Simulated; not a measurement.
# P2Ni2, PBE +U: a self-consistent calculation at fixed positions

Program: an electronic-structure code (development build), plane waves with its own PAW datasets. The cell is a crystal's, with a point defect. It was generated, and needn't be a real material.

## Input

Lengths are in Å, energies in eV and positions fractional. Keys for the starting density, mixing and convergence are left out.

```yaml
crystal:
  lattice:
    - [0.01998, 4.036442, 0.046158]
    - [4.042412, 0.01998, -0.015771]
    - [2.050151, 1.972733, -4.854454]
  atoms:
    - { symbol: P, position: [0.365935, 0.335188, 0.289286] }
    - { symbol: P, position: [0.604651, 0.672001, 0.688506] }
    - { symbol: Ni, position: [0.711398, 0.196866, 0.541451], spin: 2.0 }
    - { symbol: Ni, position: [0.273074, 0.825187, 0.458767], spin: 2.0 }
kpoints:
  mp_grid: { grid: [5, 5, 4], shift: [0.5, 0.5, 0.0] }
magnetization:
  spin_polarized: true
scf:
  occupations: { method: fermi_dirac, width: 0.0123 }
  lower_state_search: "off"
hamiltonian:
  pseudopotentials: { kind: paw }
  xc: pbe
  hubbard:
    projectors: all-electron-ortho-atomic
    sites: [{ species: Ni, l: d, u: 2.17, j: 0.41 }]
basis:
  ecutwfc: 420
```

## Result

- Free energy: -13188.4372 eV per cell, -3297.1093 eV per atom (its zero depends on the PAW datasets)
- Energy extrapolated to zero smearing: -13188.4366 eV per cell
- Valence electrons: 46
- k-points at the start of the run: 51
- Spin: collinear, with every site's spin moment under 0.01 μB

Electrons near each atom are the smooth valence density's integral over a sphere (radii in Å: P 1.39, Ni 1.38). The spheres may overlap, only waves up to 11 Å⁻¹ are summed, and the values aren't ionic charges.

| Atom | Electrons |
|---|---|
| P 1 | 4.98 |
| P 2 | 5.01 |
| Ni 3 | 18.09 |
| Ni 4 | 18.23 |

Long-wave Fourier components of the smooth valence density, as its integral over the cell times exp(-iG·r), in electrons:

| h k l | d, Å | Re | Im |
|---|---|---|---|
| 0 0 1 | 4.869 | -33.0 | -0.12 |
| 1 0 0 | 3.759 | -9.45 | -0.61 |
| 0 1 1 | 3.744 | -7.70 | 0.14 |
| 0 1 0 | 3.723 | 9.32 | -0.75 |
| 1 0 1 | 3.698 | -3.95 | -0.43 |
| 1 1 1 | 2.870 | -22.0 | 1.00 |
| 1 -1 0 | 2.842 | -22.9 | -2.72 |
| 1 0 -1 | 2.558 | 13.0 | 0.59 |
| 0 1 2 | 2.541 | -0.76 | 0.44 |
| 0 1 -1 | 2.521 | -13.1 | 0.88 |
| 1 0 2 | 2.501 | 9.88 | 0.86 |
| 1 1 0 | 2.484 | 19.7 | -0.49 |
| 1 -1 -1 | 2.478 | 24.3 | 2.89 |
| 1 1 2 | 2.461 | 23.6 | -0.71 |

This state isn't known to be the ground state.
